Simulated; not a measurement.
# ZnLa, PBE: a self-consistent calculation at fixed positions

Program: an electronic-structure code (development build), plane waves with its own PAW datasets. The cell is a known structure type with other elements put in, at an estimated volume. It was generated, and needn't be a real material.

## Input

Lengths are in Å, energies in eV and positions fractional. Keys for the starting density, mixing and convergence are left out.

```yaml
crystal:
  lattice:
    - [3.677296, 0.0, 0.0]
    - [0.0, 3.677296, 0.0]
    - [0.0, 0.0, 3.677296]
  atoms:
    - { symbol: Zn, position: [0.0, 0.0, 0.0] }
    - { symbol: La, position: [0.5, 0.5, 0.5] }
kpoints:
  mp_grid: { grid: [5, 5, 5], shift: [0.0, 0.0, 0.0] }
magnetization:
  spin_polarized: false
scf:
  occupations: { method: fermi_dirac, width: 0.0542 }
  lower_state_search: "off"
hamiltonian:
  pseudopotentials: { kind: paw }
  xc: pbe
basis:
  ecutwfc: 420
```

## Result

- Free energy: -9569.7626 eV per cell, -4784.8813 eV per atom (its zero depends on the PAW datasets)
- Energy extrapolated to zero smearing: -9569.7551 eV per cell
- Valence electrons: 23
- k-points at the start of the run: 10
- Spin: not polarised

Electrons near each atom are the smooth valence density's integral over a sphere (radii in Å: Zn 1.40, La 1.40). The spheres may overlap, only waves up to 11 Å⁻¹ are summed, and the values aren't ionic charges.

| Atom | Electrons |
|---|---|
| Zn 1 | 11.26 |
| La 2 | 8.25 |

Long-wave Fourier components of the smooth valence density, as its integral over the cell times exp(-iG·r), in electrons:

| h k l | d, Å | Re | Im |
|---|---|---|---|
| 0 0 1 | 3.677 | 3.99 | 0.00 |
| 0 1 0 | 3.677 | 3.99 | 0.00 |
| 1 0 0 | 3.677 | 3.99 | 0.00 |
| 0 1 1 | 2.600 | 10.7 | 0.00 |
| 0 1 -1 | 2.600 | 10.7 | 0.00 |
| 1 0 1 | 2.600 | 10.7 | 0.00 |
| 1 0 -1 | 2.600 | 10.7 | 0.00 |
| 1 1 0 | 2.600 | 10.7 | 0.00 |
| 1 -1 0 | 2.600 | 10.7 | 0.00 |
| 1 1 1 | 2.123 | 4.80 | 0.00 |
| 1 1 -1 | 2.123 | 4.80 | 0.00 |
| 1 -1 1 | 2.123 | 4.80 | 0.00 |
| 1 -1 -1 | 2.123 | 4.80 | 0.00 |
| 0 0 2 | 1.839 | 6.87 | 0.00 |

This state isn't known to be the ground state.
